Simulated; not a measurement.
# LiRh3, PBE with spin-orbit coupling: a self-consistent calculation at fixed positions

Program: an electronic-structure code (development build), plane waves with its own PAW datasets. The cell is a known structure type with other elements put in, then strained and with its atoms displaced. It was generated, and needn't be a real material.

## Input

Lengths are in Å, energies in eV and positions fractional. Keys for the starting density, mixing and convergence are left out.

```yaml
crystal:
  lattice:
    - [3.592066, 0.010426, 0.005633]
    - [0.010426, 3.733118, -0.033007]
    - [0.005633, -0.033007, 3.759195]
  atoms:
    - { symbol: Li, position: [0.981765, 0.994904, 0.034286] }
    - { symbol: Rh, position: [0.986591, 0.474706, 0.532508] }
    - { symbol: Rh, position: [0.522608, 0.014215, 0.472237] }
    - { symbol: Rh, position: [0.518174, 0.479149, 0.049146] }
kpoints:
  mp_grid: { grid: [5, 5, 5], shift: [0.5, 0.5, 0.5] }
magnetization:
  noncollinear: true
  spin_orbit: true
scf:
  occupations: { method: fermi_dirac }
hamiltonian:
  pseudopotentials: { kind: paw_fr }
  xc: pbe
basis:
  ecutwfc: 420
```

## Result

- Free energy: -19418.1474 eV per cell, -4854.5368 eV per atom (its zero depends on the PAW datasets)
- Energy extrapolated to zero smearing: -19418.0741 eV per cell
- Valence electrons: 54
- k-points at the start of the run: 63
- Spin: spinor wavefunctions, with every site's spin moment under 0.01 μB

Electrons near each atom are the smooth valence density's integral over a sphere (radii in Å: Li 1.40, Rh 1.40). The spheres may overlap, only waves up to 11 Å⁻¹ are summed, and the values aren't ionic charges.

| Atom | Electrons |
|---|---|
| Li 1 | 3.69 |
| Rh 2 | 16.58 |
| Rh 3 | 16.61 |
| Rh 4 | 16.58 |

Long-wave Fourier components of the smooth valence density, as its integral over the cell times exp(-iG·r), in electrons:

| h k l | d, Å | Re | Im |
|---|---|---|---|
| 0 0 1 | 3.759 | -10.5 | -3.93 |
| 0 1 0 | 3.733 | -10.0 | -4.65 |
| 1 0 0 | 3.592 | -9.85 | 4.40 |
| 0 1 -1 | 2.672 | -7.26 | 2.27 |
| 0 1 1 | 2.626 | -7.53 | 0.14 |
| 1 0 1 | 2.601 | -6.71 | 5.09 |
| 1 1 0 | 2.596 | -7.07 | 0.31 |
| 1 0 -1 | 2.593 | -7.57 | -6.81 |
| 1 -1 0 | 2.581 | -7.77 | -0.95 |
| 1 1 -1 | 2.146 | 21.9 | 3.18 |
| 1 -1 1 | 2.142 | 22.2 | -5.21 |
| 1 1 1 | 2.126 | 23.1 | -2.32 |
| 1 -1 -1 | 2.113 | 22.8 | 0.19 |
| 0 0 2 | 1.879 | 17.3 | -4.45 |

This state isn't known to be the ground state.
